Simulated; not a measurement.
# TmZn, HSE06: a self-consistent calculation at fixed positions

Program: an electronic-structure code (development build), plane waves with its own PAW datasets. The cell is a known structure type with other elements put in, at an estimated volume. It was generated, and needn't be a real material.

## Input

Lengths are in Å, energies in eV and positions fractional. Keys for the starting density, mixing and convergence are left out.

```yaml
crystal:
  lattice:
    - [0.0, 2.780291, 2.780291]
    - [2.780291, 0.0, 2.780291]
    - [2.780291, 2.780291, 0.0]
  atoms:
    - { symbol: Tm, position: [0.0, 0.0, 0.0], spin: 2.0 }
    - { symbol: Zn, position: [0.5, 0.5, 0.5] }
kpoints:
  mp_grid: { grid: [3, 3, 3], shift: [0, 0, 0] }
magnetization:
  spin_polarized: true
scf:
  occupations: { method: gaussian, width: 0.0403 }
hamiltonian:
  pseudopotentials: { kind: paw }
  xc: hse06
basis:
  ecutwfc: 420
```

## Result

The hybrid ran on the mesh above. Its free energy and density were then corrected to a 6×6×6 mesh, by adding the change that a PBE run showed between the two meshes.

- Free energy: -16229.4864 eV per cell, -8114.7432 eV per atom (its zero depends on the PAW datasets)
- Valence electrons: 35
- Spin: collinear
- Total spin moment of the cell: about 1.6 μB

Electrons near each atom are the smooth valence density's integral over a sphere (radii in Å: Tm 1.40, Zn 1.40). The spheres may overlap, only waves up to 11 Å⁻¹ are summed, and the values aren't ionic charges. The spin moments are the program's own, from other spheres that don't overlap.

| Atom | Electrons | Spin moment, μB |
|---|---|---|
| Tm 1 | 20.66 | 2.07 |
| Zn 2 | 11.39 | 0.00 |

Long-wave Fourier components of the smooth valence density, as its integral over the cell times exp(-iG·r), in electrons:

| h k l | d, Å | Re | Im |
|---|---|---|---|
| 0 0 1 | 3.210 | 7.38 | 0.00 |
| 0 1 0 | 3.210 | 7.38 | 0.00 |
| 1 0 0 | 3.210 | 7.38 | 0.00 |
| 1 1 1 | 3.210 | 7.38 | 0.00 |
| 0 1 1 | 2.780 | 22.8 | 0.00 |
| 1 0 1 | 2.780 | 22.8 | 0.00 |
| 1 1 0 | 2.780 | 22.8 | 0.00 |
| 0 1 -1 | 1.966 | 17.6 | 0.00 |
| 1 0 -1 | 1.966 | 17.6 | 0.00 |
| 1 1 2 | 1.966 | 17.6 | 0.00 |
| 1 2 1 | 1.966 | 17.6 | 0.00 |
| 1 -1 0 | 1.966 | 17.6 | 0.00 |
| 2 1 1 | 1.966 | 17.6 | 0.00 |
| 0 1 2 | 1.677 | 4.01 | 0.00 |

This state isn't known to be the ground state. A hybrid can settle in a wrong state on a partly filled d or f shell, so these values are doubtful.
